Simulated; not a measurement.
# Er2Ge3Zn6, r2SCAN: a self-consistent calculation at fixed positions

Program: an electronic-structure code (development build), plane waves with its own PAW datasets. The cell is a known structure type with other elements put in, then strained and with its atoms displaced. It was generated, and needn't be a real material.

## Input

Lengths are in Å, energies in eV and positions fractional. Keys for the starting density, mixing and convergence are left out.

```yaml
crystal:
  lattice:
    - [7.404496, 0.042823, 0.096582]
    - [-3.665162, 6.327449, -0.101104]
    - [0.051714, -0.032653, 3.988006]
  atoms:
    - { symbol: Er, position: [0.352612, 0.687934, 0.993865] }
    - { symbol: Er, position: [0.638777, 0.300707, 0.927706] }
    - { symbol: Ge, position: [0.352209, 0.960791, 0.460892] }
    - { symbol: Ge, position: [0.642998, 0.580103, 0.543052] }
    - { symbol: Ge, position: [0.956501, 0.333192, 0.511277] }
    - { symbol: Zn, position: [0.758485, 0.036075, 0.450434] }
    - { symbol: Zn, position: [0.313914, 0.292141, 0.540929] }
    - { symbol: Zn, position: [0.990633, 0.711297, 0.520789] }
    - { symbol: Zn, position: [0.234971, 0.029609, 0.048203] }
    - { symbol: Zn, position: [0.819379, 0.781473, 0.0861] }
    - { symbol: Zn, position: [0.982972, 0.214056, 0.05163] }
kpoints:
  mp_grid: { grid: [3, 3, 5], shift: [0.5, 0.5, 0.5] }
magnetization:
  spin_polarized: false
scf:
  occupations: { method: fermi_dirac }
  lower_state_search: standard
hamiltonian:
  pseudopotentials: { kind: paw }
  xc: r2scan
basis:
  ecutwfc: 500
```

## Result

- Free energy: -57054.6821 eV per cell, -5186.7893 eV per atom (its zero depends on the PAW datasets)
- Energy extrapolated to zero smearing: -57054.3013 eV per cell
- Valence electrons: 158
- k-points at the start of the run: 23
- Spin: not polarised

Electrons near each atom are the smooth valence density's integral over a sphere (radii in Å: Er 1.40, Ge 1.40, Zn 1.40). The spheres may overlap, only waves up to 11 Å⁻¹ are summed, and the values aren't ionic charges.

| Atom | Electrons |
|---|---|
| Er 1 | 19.99 |
| Er 2 | 20.24 |
| Ge 3 | 13.59 |
| Ge 4 | 13.47 |
| Ge 5 | 13.94 |
| Zn 6 | 12.01 |
| Zn 7 | 11.46 |
| Zn 8 | 11.60 |
| Zn 9 | 11.86 |
| Zn 10 | 11.63 |
| Zn 11 | 11.95 |

Long-wave Fourier components of the smooth valence density, as its integral over the cell times exp(-iG·r), in electrons:

| h k l | d, Å | Re | Im |
|---|---|---|---|
| 1 0 0 | 6.428 | -4.03 | 4.28 |
| 1 -1 0 | 6.362 | -5.68 | -7.60 |
| 0 1 0 | 6.348 | 1.73 | -6.65 |
| 0 0 1 | 3.987 | -2.02 | -0.98 |
| 2 -1 0 | 3.701 | 1.55 | 21.9 |
| 1 1 0 | 3.693 | 13.1 | -18.2 |
| 1 -2 0 | 3.655 | -9.49 | -10.4 |
| 1 -1 1 | 3.426 | 3.82 | 1.34 |
| 1 0 1 | 3.410 | -12.2 | -15.3 |
| 0 1 -1 | 3.402 | -5.80 | 17.6 |
| 1 0 -1 | 3.366 | -6.93 | 3.24 |
| 0 1 1 | 3.351 | 9.49 | -13.3 |
| 1 -1 -1 | 3.332 | -11.5 | 7.26 |
| 2 0 0 | 3.214 | -15.1 | 20.0 |

This state isn't known to be the ground state.
